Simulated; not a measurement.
# PCNH4, a composed functional: a self-consistent calculation at fixed positions

Program: an electronic-structure code (development build), plane waves with its own PAW datasets. The system is an isolated atom, molecule or cluster in a periodic box.

## Input

Lengths are in Å, energies in eV and positions fractional. Keys for the starting density, mixing and convergence are left out.

```yaml
crystal:
  lattice:
    - [13.656628, 0.0, 0.0]
    - [0.0, 11.989967, 0.0]
    - [0.0, 0.0, 11.277594]
  atoms:
    - { symbol: P, position: [0.536468358, 0.401677203, 0.499170574] }
    - { symbol: C, position: [0.490759668, 0.523519729, 0.480988102] }
    - { symbol: "N", position: [0.379863195, 0.522911592, 0.486916815] }
    - { symbol: H, position: [0.647343667, 0.406895502, 0.484209842] }
    - { symbol: H, position: [0.539535702, 0.598322797, 0.470625571] }
    - { symbol: H, position: [0.365158652, 0.508036194, 0.572950016] }
    - { symbol: H, position: [0.352656333, 0.472622734, 0.427049984] }
kpoints:
  mp_grid: { grid: [1, 1, 1], shift: [0.0, 0.0, 0.0] }
magnetization:
  spin_polarized: false
scf:
  occupations: { method: fermi_dirac }
  lower_state_search: "off"
hamiltonian:
  pseudopotentials: { kind: paw }
  xc: { exchange: slater, correlation: lda }
basis:
  ecutwfc: 420
```

## Result

- Free energy: -1402.9598 eV per cell, -200.4228 eV per atom (its zero depends on the PAW datasets)
- Energy extrapolated to zero smearing: -1402.9598 eV per cell
- Valence electrons: 18
- k-points at the start of the run: 1
- Spin: not polarised

Electrons near each atom are the smooth valence density's integral over a sphere (radii in Å: P 1.39, C 1.06, N 1.02, H 0.66). The spheres may overlap, only waves up to 11 Å⁻¹ are summed, and the values aren't ionic charges.

| Atom | Electrons |
|---|---|
| P 1 | 5.12 |
| C 2 | 4.36 |
| N 3 | 5.42 |
| H 4 | 0.66 |
| H 5 | 0.81 |
| H 6 | 0.96 |
| H 7 | 1.02 |

Long-wave Fourier components of the smooth valence density, as its integral over the cell times exp(-iG·r), in electrons:

| h k l | d, Å | Re | Im |
|---|---|---|---|
| 1 0 0 | 13.657 | -14.9 | -3.00 |
| 0 1 0 | 11.990 | -15.9 | -1.51 |
| 0 0 1 | 11.278 | -17.0 | -1.17 |
| 1 1 0 | 9.010 | 14.4 | 4.56 |
| 1 -1 0 | 9.010 | 11.7 | 1.87 |
| 1 0 1 | 8.696 | 13.8 | 3.81 |
| 1 0 -1 | 8.696 | 14.2 | 1.88 |
| 0 1 1 | 8.215 | 15.1 | 2.44 |
| 0 1 -1 | 8.215 | 14.9 | 0.28 |
| 1 1 1 | 7.039 | -13.5 | -5.17 |
| 1 1 -1 | 7.039 | -13.7 | -3.33 |
| 1 -1 1 | 7.039 | -10.7 | -2.68 |
| 1 -1 -1 | 7.039 | -11.4 | -0.97 |
| 2 0 0 | 6.828 | 7.78 | 3.71 |

This state isn't known to be the ground state.
